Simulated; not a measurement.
# Sn4Cl4Te4, r2SCAN: a self-consistent calculation at fixed positions

Program: an electronic-structure code (development build), plane waves with its own PAW datasets. The cell is a known structure type with other elements put in, then strained and with its atoms displaced. It was generated, and needn't be a real material.

## Input

Lengths are in Å, energies in eV and positions fractional. Keys for the starting density, mixing and convergence are left out.

```yaml
crystal:
  lattice:
    - [6.002011, -0.026077, -0.021217]
    - [-0.064461, 14.82346, -0.013522]
    - [-0.0148, -0.003816, 4.237068]
  atoms:
    - { symbol: Sn, position: [0.010424, 0.315981, 0.005815] }
    - { symbol: Sn, position: [0.988005, 0.689719, 0.994688] }
    - { symbol: Sn, position: [0.524666, 0.190219, 0.502086] }
    - { symbol: Sn, position: [0.471698, 0.815004, 0.502294] }
    - { symbol: Cl, position: [0.261589, 0.428353, 0.998415] }
    - { symbol: Cl, position: [0.736269, 0.570278, 0.995951] }
    - { symbol: Cl, position: [0.771248, 0.072306, 0.493436] }
    - { symbol: Cl, position: [0.237381, 0.926892, 0.504762] }
    - { symbol: Te, position: [0.246225, 0.157652, 0.996132] }
    - { symbol: Te, position: [0.756629, 0.844078, 0.993138] }
    - { symbol: Te, position: [0.740845, 0.341407, 0.50075] }
    - { symbol: Te, position: [0.252033, 0.655925, 0.490354] }
kpoints:
  mp_grid: { grid: [3, 2, 4], shift: [0.0, 0.0, 0.5] }
magnetization:
  spin_polarized: false
scf:
  occupations: { method: fermi_dirac }
  lower_state_search: "off"
hamiltonian:
  pseudopotentials: { kind: paw }
  xc: r2scan
basis:
  ecutwfc: 500
```

## Result

- Free energy: -56469.2570 eV per cell, -4705.7714 eV per atom (its zero depends on the PAW datasets)
- Energy extrapolated to zero smearing: -56469.0681 eV per cell
- Valence electrons: 148
- k-points at the start of the run: 12
- Spin: not polarised

Electrons near each atom are the smooth valence density's integral over a sphere (radii in Å: Sn 1.40, Cl 1.28, Te 1.40). The spheres may overlap, only waves up to 11 Å⁻¹ are summed, and the values aren't ionic charges.

| Atom | Electrons |
|---|---|
| Sn 1 | 12.50 |
| Sn 2 | 12.44 |
| Sn 3 | 12.45 |
| Sn 4 | 12.52 |
| Cl 5 | 6.29 |
| Cl 6 | 6.25 |
| Cl 7 | 6.26 |
| Cl 8 | 6.33 |
| Te 9 | 14.20 |
| Te 10 | 14.22 |
| Te 11 | 14.31 |
| Te 12 | 14.25 |

Long-wave Fourier components of the smooth valence density, as its integral over the cell times exp(-iG·r), in electrons:

| h k l | d, Å | Re | Im |
|---|---|---|---|
| 0 1 0 | 14.823 | -0.11 | -0.24 |
| 0 2 0 | 7.412 | -42.0 | 1.22 |
| 1 0 0 | 6.002 | 0.51 | -0.17 |
| 1 -1 0 | 5.580 | -16.7 | -0.74 |
| 1 1 0 | 5.546 | -12.4 | 0.98 |
| 0 3 0 | 4.941 | -0.17 | 0.93 |
| 1 -2 0 | 4.684 | 26.0 | 0.35 |
| 1 2 0 | 4.644 | -25.6 | -0.44 |
| 0 0 1 | 4.237 | 0.03 | 0.51 |
| 0 1 -1 | 4.076 | -6.62 | -0.50 |
| 0 1 1 | 4.072 | -7.38 | 0.94 |
| 1 -3 0 | 3.831 | 35.1 | 2.39 |
| 1 3 0 | 3.798 | 33.1 | -1.53 |
| 0 4 0 | 3.706 | -34.7 | -0.31 |

This state isn't known to be the ground state.
